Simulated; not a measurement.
# Ag6S4Ba2, a composed functional: a self-consistent calculation at fixed positions

Program: an electronic-structure code (development build), plane waves with its own PAW datasets. The cell is a known structure type with other elements put in, at an estimated volume. It was generated, and needn't be a real material.

## Input

Lengths are in Å, energies in eV and positions fractional. Keys for the starting density, mixing and convergence are left out.

```yaml
crystal:
  lattice:
    - [0.0, 4.200852, 0.0]
    - [7.937484, -2.100426, 0.0]
    - [3.422021, 0.0, -7.714954]
  atoms:
    - { symbol: Ag, position: [0.0568, 0.1136, 0.601] }
    - { symbol: Ag, position: [0.9432, 0.8864, 0.399] }
    - { symbol: S, position: [0.5192, 0.0384, 0.7801] }
    - { symbol: S, position: [0.4808, 0.9616, 0.2199] }
    - { symbol: Ag, position: [0.5922, 0.1844, 0.3559] }
    - { symbol: Ag, position: [0.4078, 0.8156, 0.6441] }
    - { symbol: Ag, position: [0.6891, 0.3782, 0.5587] }
    - { symbol: Ag, position: [0.3109, 0.6218, 0.4413] }
    - { symbol: S, position: [0.1993, 0.3986, 0.3029] }
    - { symbol: S, position: [0.8007, 0.6014, 0.6971] }
    - { symbol: Ba, position: [0.1358, 0.2716, 0.9531] }
    - { symbol: Ba, position: [0.8642, 0.7284, 0.0469] }
kpoints:
  mp_grid: { grid: [5, 3, 3], shift: [0.0, 0.0, 0.5] }
magnetization:
  spin_polarized: false
scf:
  occupations: { method: fermi_dirac }
  lower_state_search: "off"
hamiltonian:
  pseudopotentials: { kind: paw }
  xc:
    exchange: { pbe: { weight: 1.0, kappa: 0.526, mu: 0.1056 } }
    correlation: pbe
basis:
  ecutwfc: 420
```

## Result

- Free energy: -60154.6189 eV per cell, -5012.8849 eV per atom (its zero depends on the PAW datasets)
- Energy extrapolated to zero smearing: -60154.5393 eV per cell
- Valence electrons: 158
- k-points at the start of the run: 23
- Spin: not polarised

Electrons near each atom are the smooth valence density's integral over a sphere (radii in Å: Ag 1.40, S 1.32, Ba 1.40). The spheres may overlap, only waves up to 11 Å⁻¹ are summed, and the values aren't ionic charges.

| Atom | Electrons |
|---|---|
| Ag 1 | 18.18 |
| Ag 2 | 18.18 |
| S 3 | 5.36 |
| S 4 | 5.36 |
| Ag 5 | 18.16 |
| Ag 6 | 18.16 |
| Ag 7 | 18.17 |
| Ag 8 | 18.17 |
| S 9 | 5.28 |
| S 10 | 5.28 |
| Ba 11 | 7.33 |
| Ba 12 | 7.33 |

Long-wave Fourier components of the smooth valence density, as its integral over the cell times exp(-iG·r), in electrons:

| h k l | d, Å | Re | Im |
|---|---|---|---|
| 0 0 1 | 7.715 | -69.3 | 0.00 |
| 0 1 0 | 7.256 | 14.9 | 0.00 |
| 0 1 1 | 6.850 | -5.58 | 0.00 |
| 0 1 -1 | 4.460 | -1.46 | 0.00 |
| 0 1 2 | 4.180 | -12.1 | 0.00 |
| 1 0 0 | 4.035 | -6.57 | 0.00 |
| 1 -1 0 | 4.035 | -6.57 | 0.00 |
| 0 2 1 | 3.959 | -1.99 | 0.00 |
| 0 0 2 | 3.857 | 19.0 | 0.00 |
| 1 0 1 | 3.754 | 10.7 | 0.00 |
| 1 -1 -1 | 3.754 | 10.7 | 0.00 |
| 0 2 0 | 3.628 | -14.7 | 0.00 |
| 0 2 2 | 3.425 | 1.26 | 0.00 |
| 1 0 -1 | 3.421 | 2.71 | 0.00 |

This state isn't known to be the ground state.
